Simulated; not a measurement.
# PdCoF6, r2SCAN: a self-consistent calculation at fixed positions

Program: an electronic-structure code (development build), plane waves with its own PAW datasets. The cell is a known structure type with other elements put in, then strained and with its atoms displaced. It was generated, and needn't be a real material.

## Input

Lengths are in Å, energies in eV and positions fractional. Keys for the starting density, mixing and convergence are left out.

```yaml
crystal:
  lattice:
    - [4.906668, 0.082063, 0.004835]
    - [-2.382266, 4.209894, -0.046317]
    - [-0.042928, -2.880616, 4.563476]
  atoms:
    - { symbol: Pd, position: [0.946173, 0.992525, 0.98212] }
    - { symbol: Co, position: [0.526144, 0.987846, 0.482391] }
    - { symbol: F, position: [0.228175, 0.866056, 0.748676] }
    - { symbol: F, position: [0.887613, 0.135162, 0.745883] }
    - { symbol: F, position: [0.701452, 0.529472, 0.771539] }
    - { symbol: F, position: [0.844906, 0.162086, 0.305977] }
    - { symbol: F, position: [0.083193, 0.866858, 0.273176] }
    - { symbol: F, position: [0.346315, 0.454721, 0.25228] }
kpoints:
  mp_grid: { grid: [5, 5, 4], shift: [0.5, 0.0, 0.5] }
magnetization:
  spin_polarized: false
scf:
  occupations: { method: fermi_dirac }
  lower_state_search: "off"
hamiltonian:
  pseudopotentials: { kind: paw }
  xc: r2scan
basis:
  ecutwfc: 500
```

## Result

- Free energy: -16967.3435 eV per cell, -2120.9179 eV per atom (its zero depends on the PAW datasets)
- Energy extrapolated to zero smearing: -16967.2743 eV per cell
- Valence electrons: 77
- k-points at the start of the run: 50
- Spin: not polarised

Electrons near each atom are the smooth valence density's integral over a sphere (radii in Å: Pd 1.40, Co 1.39, F 0.96). The spheres may overlap, only waves up to 11 Å⁻¹ are summed, and the values aren't ionic charges.

| Atom | Electrons |
|---|---|
| Pd 1 | 19.19 |
| Co 2 | 16.84 |
| F 3 | 6.70 |
| F 4 | 6.84 |
| F 5 | 6.96 |
| F 6 | 6.86 |
| F 7 | 6.67 |
| F 8 | 6.76 |

Long-wave Fourier components of the smooth valence density, as its integral over the cell times exp(-iG·r), in electrons:

| h k l | d, Å | Re | Im |
|---|---|---|---|
| 0 0 1 | 4.534 | -2.66 | 0.37 |
| 1 0 0 | 4.099 | 8.05 | 7.40 |
| 0 1 -1 | 4.079 | 0.30 | -0.02 |
| 1 -1 0 | 3.988 | 1.98 | 6.55 |
| 1 0 -1 | 3.655 | 29.9 | 0.08 |
| 1 -1 1 | 3.585 | 32.6 | -3.17 |
| 0 1 0 | 3.570 | 29.3 | 0.43 |
| 0 1 -2 | 2.682 | 18.1 | -4.35 |
| 1 0 1 | 2.659 | 13.2 | 2.38 |
| 1 -1 -1 | 2.624 | 15.8 | 0.05 |
| 1 1 -1 | 2.489 | 3.82 | 0.82 |
| 2 -1 0 | 2.452 | 8.21 | 2.32 |
| 1 -2 1 | 2.418 | 9.57 | 2.15 |
| 1 0 -2 | 2.309 | -4.08 | 3.29 |

This state isn't known to be the ground state.
